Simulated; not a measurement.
# Se6Bi4, PBEsol with spin-orbit coupling: a self-consistent calculation at fixed positions

Program: an electronic-structure code (development build), plane waves with its own PAW datasets. The cell is a known structure type with other elements put in, at an estimated volume. It was generated, and needn't be a real material.

## Input

Lengths are in Å, energies in eV and positions fractional. Keys for the starting density, mixing and convergence are left out.

```yaml
crystal:
  lattice:
    - [3.698326, 5.004183, 0.0]
    - [3.698326, -5.004183, 0.0]
    - [0.0, 0.0, -7.420692]
  atoms:
    - { symbol: Se, position: [0.0817, 0.4017, 0.0] }
    - { symbol: Se, position: [0.9183, 0.5983, 0.5] }
    - { symbol: Se, position: [0.5983, 0.9183, 0.0] }
    - { symbol: Se, position: [0.4017, 0.0817, 0.5] }
    - { symbol: Bi, position: [0.5804, 0.4196, 0.1496] }
    - { symbol: Bi, position: [0.4196, 0.5804, 0.6496] }
    - { symbol: Bi, position: [0.1011, 0.8989, 0.8692] }
    - { symbol: Bi, position: [0.8989, 0.1011, 0.3692] }
    - { symbol: Se, position: [0.79, 0.21, 0.819] }
    - { symbol: Se, position: [0.21, 0.79, 0.319] }
kpoints:
  mp_grid: { grid: [3, 3, 3], shift: [0.5, 0.5, 0.5] }
magnetization:
  noncollinear: true
  spin_orbit: true
scf:
  occupations: { method: fermi_dirac, width: 0.0423 }
hamiltonian:
  pseudopotentials: { kind: paw_fr }
  xc: pbesol
basis:
  ecutwfc: 420
```

## Result

- Free energy: -81675.7575 eV per cell, -8167.5758 eV per atom (its zero depends on the PAW datasets)
- Energy extrapolated to zero smearing: -81675.7383 eV per cell
- Valence electrons: 156
- k-points at the start of the run: 8
- Spin: spinor wavefunctions, with every site's spin moment under 0.01 μB

Electrons near each atom are the smooth valence density's integral over a sphere (radii in Å: Se 1.40, Bi 1.40). The spheres may overlap, only waves up to 11 Å⁻¹ are summed, and the values aren't ionic charges.

| Atom | Electrons |
|---|---|
| Se 1 | 14.97 |
| Se 2 | 14.97 |
| Se 3 | 14.97 |
| Se 4 | 14.97 |
| Bi 5 | 12.73 |
| Bi 6 | 12.73 |
| Bi 7 | 12.72 |
| Bi 8 | 12.72 |
| Se 9 | 15.12 |
| Se 10 | 15.12 |

Long-wave Fourier components of the smooth valence density, as its integral over the cell times exp(-iG·r), in electrons:

| h k l | d, Å | Re | Im |
|---|---|---|---|
| 0 1 0 | 5.948 | 6.92 | 0.00 |
| 1 0 0 | 5.948 | 6.92 | 0.00 |
| 1 -1 0 | 5.004 | -28.0 | 0.00 |
| 0 1 1 | 4.641 | 5.02 | -10.5 |
| 0 1 -1 | 4.641 | -5.02 | -10.5 |
| 1 0 1 | 4.641 | -5.02 | 10.5 |
| 1 0 -1 | 4.641 | 5.02 | 10.5 |
| 1 -1 1 | 4.149 | -10.8 | 27.6 |
| 1 -1 -1 | 4.149 | 10.8 | 27.6 |
| 0 0 2 | 3.710 | 25.8 | 19.3 |
| 1 1 0 | 3.698 | 13.9 | 0.00 |
| 0 1 2 | 3.148 | 1.10 | 31.2 |
| 0 1 -2 | 3.148 | 1.10 | -31.2 |
| 1 0 2 | 3.148 | 1.10 | 31.2 |

This state isn't known to be the ground state.
